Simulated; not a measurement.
# Cs2Ag2S4, BLYP: a self-consistent calculation at fixed positions

Program: an electronic-structure code (development build), plane waves with its own PAW datasets. The cell is a known structure type with other elements put in, at an estimated volume. It was generated, and needn't be a real material.

## Input

Lengths are in Å, energies in eV and positions fractional. Keys for the starting density, mixing and convergence are left out.

```yaml
crystal:
  lattice:
    - [0.0, 4.278102, 0.0]
    - [9.300831, -2.139051, 0.0]
    - [0.0, 0.0, -5.560588]
  atoms:
    - { symbol: Cs, position: [0.583, 0.166, 0.75] }
    - { symbol: Cs, position: [0.417, 0.834, 0.25] }
    - { symbol: Ag, position: [0.2, 0.4, 0.25] }
    - { symbol: Ag, position: [0.8, 0.6, 0.75] }
    - { symbol: S, position: [0.929, 0.858, 0.75] }
    - { symbol: S, position: [0.071, 0.142, 0.25] }
    - { symbol: S, position: [0.22, 0.44, 0.75] }
    - { symbol: S, position: [0.78, 0.56, 0.25] }
kpoints:
  mp_grid: { grid: [4, 2, 3], shift: [0.0, 0.0, 0.0] }
magnetization:
  spin_polarized: false
scf:
  occupations: { method: fermi_dirac, width: 0.014 }
  lower_state_search: "off"
hamiltonian:
  pseudopotentials: { kind: paw }
  xc: blyp
basis:
  ecutwfc: 420
```

## Result

- Free energy: -30218.7373 eV per cell, -3777.3422 eV per atom (its zero depends on the PAW datasets)
- Energy extrapolated to zero smearing: -30218.7319 eV per cell
- Valence electrons: 80
- k-points at the start of the run: 12
- Spin: not polarised

Electrons near each atom are the smooth valence density's integral over a sphere (radii in Å: Cs 1.40, Ag 1.40, S 1.32). The spheres may overlap, only waves up to 11 Å⁻¹ are summed, and the values aren't ionic charges.

| Atom | Electrons |
|---|---|
| Cs 1 | 6.71 |
| Cs 2 | 6.71 |
| Ag 3 | 17.99 |
| Ag 4 | 17.99 |
| S 5 | 5.15 |
| S 6 | 5.15 |
| S 7 | 5.14 |
| S 8 | 5.14 |

Long-wave Fourier components of the smooth valence density, as its integral over the cell times exp(-iG·r), in electrons:

| h k l | d, Å | Re | Im |
|---|---|---|---|
| 0 1 0 | 9.301 | -24.6 | 0.00 |
| 0 1 1 | 4.773 | -12.7 | 0.00 |
| 0 1 -1 | 4.773 | 12.7 | 0.00 |
| 0 2 0 | 4.650 | 8.64 | 0.00 |
| 1 0 0 | 4.169 | 9.49 | 0.00 |
| 1 -1 0 | 4.169 | 9.49 | 0.00 |
| 0 2 1 | 3.567 | 22.4 | 0.00 |
| 0 2 -1 | 3.567 | -22.4 | 0.00 |
| 1 1 0 | 3.521 | -24.5 | 0.00 |
| 1 -2 0 | 3.521 | -24.5 | 0.00 |
| 1 0 1 | 3.336 | -25.9 | 0.00 |
| 1 0 -1 | 3.336 | 25.9 | 0.00 |
| 1 -1 1 | 3.336 | 25.9 | 0.00 |
| 1 -1 -1 | 3.336 | -25.9 | 0.00 |

This state isn't known to be the ground state.
